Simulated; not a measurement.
# Y, a composed functional: a self-consistent calculation at fixed positions

Program: an electronic-structure code (development build), plane waves with its own PAW datasets. The system is an isolated atom, molecule or cluster in a periodic box.

## Input

Lengths are in Å, energies in eV and positions fractional. Keys for the starting density, mixing and convergence are left out.

```yaml
crystal:
  lattice:
    - [11.82687, 0.0, 0.0]
    - [0.0, 8.920671, 0.0]
    - [0.0, 0.0, 9.928612]
  atoms:
    - { symbol: "Y", position: [0.426555, 0.555572, 0.464983] }
kpoints:
  mp_grid: { grid: [1, 1, 1], shift: [0.0, 0.0, 0.0] }
magnetization:
  spin_polarized: false
scf:
  occupations: { method: fermi_dirac }
  lower_state_search: "off"
hamiltonian:
  pseudopotentials: { kind: paw }
  xc: { exchange: r2scan, correlation: pbe }
basis:
  ecutwfc: 500
```

## Result

- Free energy: -3854.2632 eV per cell, -3854.2632 eV per atom (its zero depends on the PAW datasets)
- Energy extrapolated to zero smearing: -3854.1486 eV per cell
- Valence electrons: 11
- k-points at the start of the run: 1
- Spin: not polarised

Electrons near each atom are the smooth valence density's integral over a sphere (radii in Å: Y 1.40). The spheres may overlap, only waves up to 11 Å⁻¹ are summed, and the values aren't ionic charges.

| Atom | Electrons |
|---|---|
| Y 1 | 8.65 |

Long-wave Fourier components of the smooth valence density, as its integral over the cell times exp(-iG·r), in electrons:

| h k l | d, Å | Re | Im |
|---|---|---|---|
| 1 0 0 | 11.827 | -9.16 | -4.56 |
| 0 0 1 | 9.929 | -9.69 | -2.17 |
| 0 1 0 | 8.921 | -9.08 | 3.31 |
| 1 0 1 | 7.604 | 7.23 | 5.86 |
| 1 0 -1 | 7.604 | 9.03 | 2.22 |
| 1 1 0 | 7.122 | 9.02 | 1.02 |
| 1 -1 0 | 7.122 | 6.26 | 6.58 |
| 0 1 1 | 6.636 | 8.76 | -1.14 |
| 0 1 -1 | 6.636 | 7.44 | -4.76 |
| 2 0 0 | 5.913 | 5.14 | 6.79 |
| 1 1 1 | 5.787 | -7.89 | -2.72 |
| 1 1 -1 | 5.787 | -8.30 | 0.90 |
| 1 -1 1 | 5.787 | -4.29 | -7.16 |
| 1 -1 -1 | 5.787 | -6.93 | -4.65 |

This state isn't known to be the ground state.
